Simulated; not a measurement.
# P2Pd2S2, a composed functional: a self-consistent calculation at fixed positions

Program: an electronic-structure code (development build), plane waves with its own PAW datasets. The cell is a known structure type with other elements put in, then strained and with its atoms displaced. It was generated, and needn't be a real material.

## Input

Lengths are in Å, energies in eV and positions fractional. Keys for the starting density, mixing and convergence are left out.

```yaml
crystal:
  lattice:
    - [4.213382, 0.011758, -0.045529]
    - [-2.096509, 3.338417, 0.003826]
    - [-0.084409, -0.040544, 7.763075]
  atoms:
    - { symbol: P, position: [0.329328, 0.657242, 0.754487] }
    - { symbol: P, position: [0.667273, 0.331989, 0.248677] }
    - { symbol: Pd, position: [0.336898, 0.668936, 0.252618] }
    - { symbol: Pd, position: [0.659742, 0.324028, 0.751527] }
    - { symbol: S, position: [0.994352, 0.984865, 0.000936] }
    - { symbol: S, position: [0.993874, 0.99949, 0.500751] }
kpoints:
  mp_grid: { grid: [5, 5, 3], shift: [0.0, 0.0, 0.0] }
magnetization:
  spin_polarized: false
scf:
  occupations: { method: methfessel_paxton, width: 0.235 }
  lower_state_search: "off"
hamiltonian:
  pseudopotentials: { kind: paw }
  xc:
    exchange: { pbe: { weight: 1.0, kappa: 0.609, mu: 0.1938 } }
    correlation: lyp
basis:
  ecutwfc: 420
```

## Result

- Free energy: -17184.6694 eV per cell, -2864.1116 eV per atom (its zero depends on the PAW datasets)
- Energy extrapolated to zero smearing: -17184.6683 eV per cell
- Valence electrons: 58
- k-points at the start of the run: 38
- Spin: not polarised

Electrons near each atom are the smooth valence density's integral over a sphere (radii in Å: P 1.39, Pd 1.40, S 1.32). The spheres may overlap, only waves up to 11 Å⁻¹ are summed, and the values aren't ionic charges.

| Atom | Electrons |
|---|---|
| P 1 | 4.53 |
| P 2 | 4.54 |
| Pd 3 | 17.42 |
| Pd 4 | 17.42 |
| S 5 | 5.01 |
| S 6 | 5.00 |

Long-wave Fourier components of the smooth valence density, as the integral over the cell of the density times exp(-iG·r), in electrons:

| h k l | d, Å | Re | Im |
|---|---|---|---|
| 0 0 1 | 7.761 | 0.04 | -0.01 |
| 0 0 2 | 3.881 | -25.3 | 0.74 |
| 1 0 0 | 3.574 | -9.48 | 0.07 |
| 1 -1 0 | 3.555 | -8.82 | 0.12 |
| 0 1 0 | 3.344 | -7.81 | -0.03 |
| 1 0 -1 | 3.276 | 17.5 | 0.42 |
| 1 -1 -1 | 3.248 | -17.8 | -0.35 |
| 1 -1 1 | 3.217 | 17.8 | -0.68 |
| 1 0 1 | 3.217 | -17.4 | 0.04 |
| 0 1 -1 | 3.083 | -18.0 | -0.36 |
| 0 1 1 | 3.059 | 17.9 | 0.36 |
| 1 0 -2 | 2.661 | 16.1 | 0.63 |
| 1 -1 -2 | 2.638 | 15.8 | 0.14 |
| 1 -1 2 | 2.605 | 15.2 | -0.52 |

This state isn't known to be the ground state.
